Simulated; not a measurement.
# Ni3Se2Pb, r2SCAN: a self-consistent calculation at fixed positions

Program: an electronic-structure code (development build), plane waves with its own PAW datasets. The cell is a crystal's, with a point defect. It was generated, and needn't be a real material.

## Input

Lengths are in Å, energies in eV and positions fractional. Keys for the starting density, mixing and convergence are left out.

```yaml
crystal:
  lattice:
    - [2.787561, 4.819819, 0.00222]
    - [-2.784056, 4.817795, -0.011634]
    - [0.010577, -3.217146, 4.713869]
  atoms:
    - { symbol: Ni, position: [0.98528, 0.067309, 0.524462] }
    - { symbol: Ni, position: [0.509558, 0.031164, 0.477153] }
    - { symbol: Ni, position: [0.029784, 0.541921, 0.497321] }
    - { symbol: Se, position: [0.290605, 0.241066, 0.800397] }
    - { symbol: Se, position: [0.703427, 0.728468, 0.203836] }
    - { symbol: Pb, position: [0.970043, 0.044715, 0.04982] }
kpoints:
  mp_grid: { grid: [4, 4, 4], shift: [0.5, 0.5, 0.0] }
magnetization:
  spin_polarized: false
scf:
  occupations: { method: fermi_dirac }
  lower_state_search: "off"
hamiltonian:
  pseudopotentials: { kind: paw }
  xc: r2scan
total_charge: -1
basis:
  ecutwfc: 500
```

## Result

- Free energy: -40400.9682 eV per cell, -6733.4947 eV per atom (its zero depends on the PAW datasets)
- Energy extrapolated to zero smearing: -40400.8943 eV per cell
- Valence electrons: 101
- k-points at the start of the run: 32
- Spin: not polarised

Electrons near each atom are the smooth valence density's integral over a sphere (radii in Å: Ni 1.38, Se 1.40, Pb 1.40). The spheres may overlap, only waves up to 11 Å⁻¹ are summed, and the values aren't ionic charges.

| Atom | Electrons |
|---|---|
| Ni 1 | 18.17 |
| Ni 2 | 18.43 |
| Ni 3 | 18.01 |
| Se 4 | 15.73 |
| Se 5 | 16.08 |
| Pb 6 | 12.10 |

Long-wave Fourier components of the smooth valence density, as its integral over the cell times exp(-iG·r), in electrons:

| h k l | d, Å | Re | Im |
|---|---|---|---|
| 0 0 1 | 4.711 | -29.5 | -3.45 |
| 1 0 0 | 4.571 | 18.4 | 1.25 |
| 1 1 -1 | 4.564 | 23.4 | -8.19 |
| 0 1 0 | 4.556 | 23.5 | -8.39 |
| 0 1 -1 | 3.993 | -29.2 | 2.54 |
| 1 0 -1 | 3.978 | -31.7 | 0.01 |
| 1 1 0 | 3.978 | -28.5 | 1.86 |
| 1 0 1 | 2.855 | 11.5 | 3.39 |
| 1 1 -2 | 2.852 | 16.2 | 19.2 |
| 0 1 1 | 2.843 | 14.0 | 2.42 |
| 1 -1 0 | 2.786 | 11.6 | 5.25 |
| 2 1 -1 | 2.784 | 11.6 | 4.67 |
| 1 2 -1 | 2.782 | 17.4 | 13.0 |
| 0 1 -2 | 2.444 | 6.74 | -2.63 |

This state isn't known to be the ground state.
